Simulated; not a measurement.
# Ag4Co4O8, revPBE: a self-consistent calculation at fixed positions

Program: an electronic-structure code (development build), plane waves with its own PAW datasets. The cell is a known structure type with other elements put in, at an estimated volume. It was generated, and needn't be a real material.

## Input

Lengths are in Å, energies in eV and positions fractional. Keys for the starting density, mixing and convergence are left out.

```yaml
crystal:
  lattice:
    - [5.28080158, 0.0, 0.0]
    - [0.0, 6.78643903, 0.0]
    - [0.0, 0.0, 5.19250014]
  atoms:
    - { symbol: Ag, position: [0.4498, 0.1246, 0.4947] }
    - { symbol: Ag, position: [0.5502, 0.8754, 0.9947] }
    - { symbol: Ag, position: [0.0502, 0.6246, 0.9947] }
    - { symbol: Ag, position: [0.9498, 0.3754, 0.4947] }
    - { symbol: Co, position: [0.0615, 0.1242, 0.996] }
    - { symbol: Co, position: [0.9385, 0.8758, 0.496] }
    - { symbol: Co, position: [0.4385, 0.6242, 0.496] }
    - { symbol: Co, position: [0.5615, 0.3758, 0.996] }
    - { symbol: O, position: [0.3782, 0.1733, 0.9261] }
    - { symbol: O, position: [0.6218, 0.8267, 0.4261] }
    - { symbol: O, position: [0.1218, 0.6733, 0.4261] }
    - { symbol: O, position: [0.8782, 0.3267, 0.9261] }
    - { symbol: O, position: [0.0423, 0.0833, 0.3317] }
    - { symbol: O, position: [0.9577, 0.9167, 0.8317] }
    - { symbol: O, position: [0.4577, 0.5833, 0.8317] }
    - { symbol: O, position: [0.5423, 0.4167, 0.3317] }
kpoints:
  mp_grid: { grid: [4, 3, 4], shift: [0.5, 0.5, 0.5] }
magnetization:
  spin_polarized: false
scf:
  occupations: { method: fermi_dirac, width: 0.0444 }
  lower_state_search: "off"
hamiltonian:
  pseudopotentials: { kind: paw }
  xc: revpbe
basis:
  ecutwfc: 420
```

## Result

- Free energy: -55437.6143 eV per cell, -3464.8509 eV per atom (its zero depends on the PAW datasets)
- Energy extrapolated to zero smearing: -55437.5638 eV per cell
- Valence electrons: 192
- k-points at the start of the run: 8
- Spin: not polarised

Electrons near each atom are the smooth valence density's integral over a sphere (radii in Å: Ag 1.40, Co 1.39, O 0.95). The spheres may overlap, only waves up to 11 Å⁻¹ are summed, and the values aren't ionic charges.

| Atom | Electrons |
|---|---|
| Ag 1 | 18.06 |
| Ag 2 | 18.06 |
| Ag 3 | 18.06 |
| Ag 4 | 18.06 |
| Co 5 | 18.73 |
| Co 6 | 18.73 |
| Co 7 | 18.73 |
| Co 8 | 18.73 |
| O 9 | 5.79 |
| O 10 | 5.79 |
| O 11 | 5.79 |
| O 12 | 5.79 |
| O 13 | 5.77 |
| O 14 | 5.77 |
| O 15 | 5.77 |
| O 16 | 5.77 |

Long-wave Fourier components of the smooth valence density, as the integral over the cell of the density times exp(-iG·r), in electrons:

| h k l | d, Å | Re | Im |
|---|---|---|---|
| 1 1 0 | 4.168 | 6.90 | 0.00 |
| 1 -1 0 | 4.168 | 6.90 | 0.00 |
| 0 1 1 | 4.124 | -1.22 | -8.49 |
| 0 1 -1 | 4.124 | 1.22 | -8.49 |
| 0 2 0 | 3.393 | -0.51 | 0.00 |
| 1 1 1 | 3.250 | -1.08 | -5.40 |
| 1 1 -1 | 3.250 | 1.08 | -5.40 |
| 1 -1 1 | 3.250 | -1.08 | -5.40 |
| 1 -1 -1 | 3.250 | 1.08 | -5.40 |
| 1 2 0 | 2.855 | -47.1 | 0.00 |
| 1 -2 0 | 2.855 | 47.1 | 0.00 |
| 2 0 0 | 2.640 | 85.0 | 0.00 |
| 0 0 2 | 2.596 | 92.4 | 31.8 |
| 1 2 1 | 2.502 | -12.9 | -68.7 |

This state isn't known to be the ground state. Spin polarisation was switched off, and a magnetic state may lie much lower.
